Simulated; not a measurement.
# Tm3Li3Lu3, r2SCAN: a self-consistent calculation at fixed positions

Program: an electronic-structure code (development build), plane waves with its own PAW datasets. The cell is a known structure type with other elements put in, then strained and with its atoms displaced. It was generated, and needn't be a real material.

## Input

Lengths are in Å, energies in eV and positions fractional. Keys for the starting density, mixing and convergence are left out.

```yaml
crystal:
  lattice:
    - [2.424182, 4.183455, 0.000203]
    - [-2.429597, 4.186581, -0.00068]
    - [0.001962, -0.000612, 10.754443]
  atoms:
    - { symbol: Tm, position: [0.029828, 0.002118, 0.339301] }
    - { symbol: Tm, position: [0.043497, 0.954861, 0.666986] }
    - { symbol: Tm, position: [0.016503, 0.032871, 0.985026] }
    - { symbol: Li, position: [0.352079, 0.327323, 0.188527] }
    - { symbol: Li, position: [0.368396, 0.349826, 0.819165] }
    - { symbol: Li, position: [0.640676, 0.6293, 0.493496] }
    - { symbol: Lu, position: [0.705679, 0.631737, 0.155139] }
    - { symbol: Lu, position: [0.692039, 0.642105, 0.830699] }
    - { symbol: Lu, position: [0.323528, 0.310945, 0.51007] }
kpoints:
  mp_grid: { grid: [4, 4, 2], shift: [0.0, 0.5, 0.0] }
magnetization:
  spin_polarized: false
scf:
  occupations: { method: fermi_dirac }
  lower_state_search: standard
hamiltonian:
  pseudopotentials: { kind: paw }
  xc: r2scan
basis:
  ecutwfc: 500
```

## Result

- Free energy: -83609.0311 eV per cell, -9289.8923 eV per atom (its zero depends on the PAW datasets)
- Energy extrapolated to zero smearing: -83608.5312 eV per cell
- Valence electrons: 153
- k-points at the start of the run: 16
- Spin: not polarised

Electrons near each atom are the smooth valence density's integral over a sphere (radii in Å: Tm 1.40, Li 1.40, Lu 1.40). The spheres may overlap, only waves up to 11 Å⁻¹ are summed, and the values aren't ionic charges.

| Atom | Electrons |
|---|---|
| Tm 1 | 20.90 |
| Tm 2 | 20.96 |
| Tm 3 | 20.93 |
| Li 4 | 2.85 |
| Li 5 | 2.94 |
| Li 6 | 2.93 |
| Lu 7 | 22.87 |
| Lu 8 | 22.95 |
| Lu 9 | 22.90 |

Long-wave Fourier components of the smooth valence density, as its integral over the cell times exp(-iG·r), in electrons:

| h k l | d, Å | Re | Im |
|---|---|---|---|
| 0 0 1 | 10.754 | -0.17 | 5.02 |
| 0 0 2 | 5.377 | 2.06 | 0.38 |
| 0 1 0 | 4.201 | 16.6 | 10.7 |
| 1 0 0 | 4.197 | 28.3 | 8.01 |
| 1 1 0 | 4.185 | 18.5 | -26.5 |
| 0 1 -1 | 3.914 | -1.59 | 23.4 |
| 0 1 1 | 3.913 | -10.8 | 25.4 |
| 1 0 1 | 3.910 | 4.48 | 35.6 |
| 1 0 -1 | 3.909 | 0.21 | 36.7 |
| 1 1 -1 | 3.900 | 3.73 | -33.6 |
| 1 1 1 | 3.900 | -1.96 | -30.1 |
| 0 0 3 | 3.585 | -10.6 | 1.34 |
| 0 1 -2 | 3.311 | 1.55 | -37.2 |
| 0 1 2 | 3.310 | 7.56 | -24.3 |

This state isn't known to be the ground state.
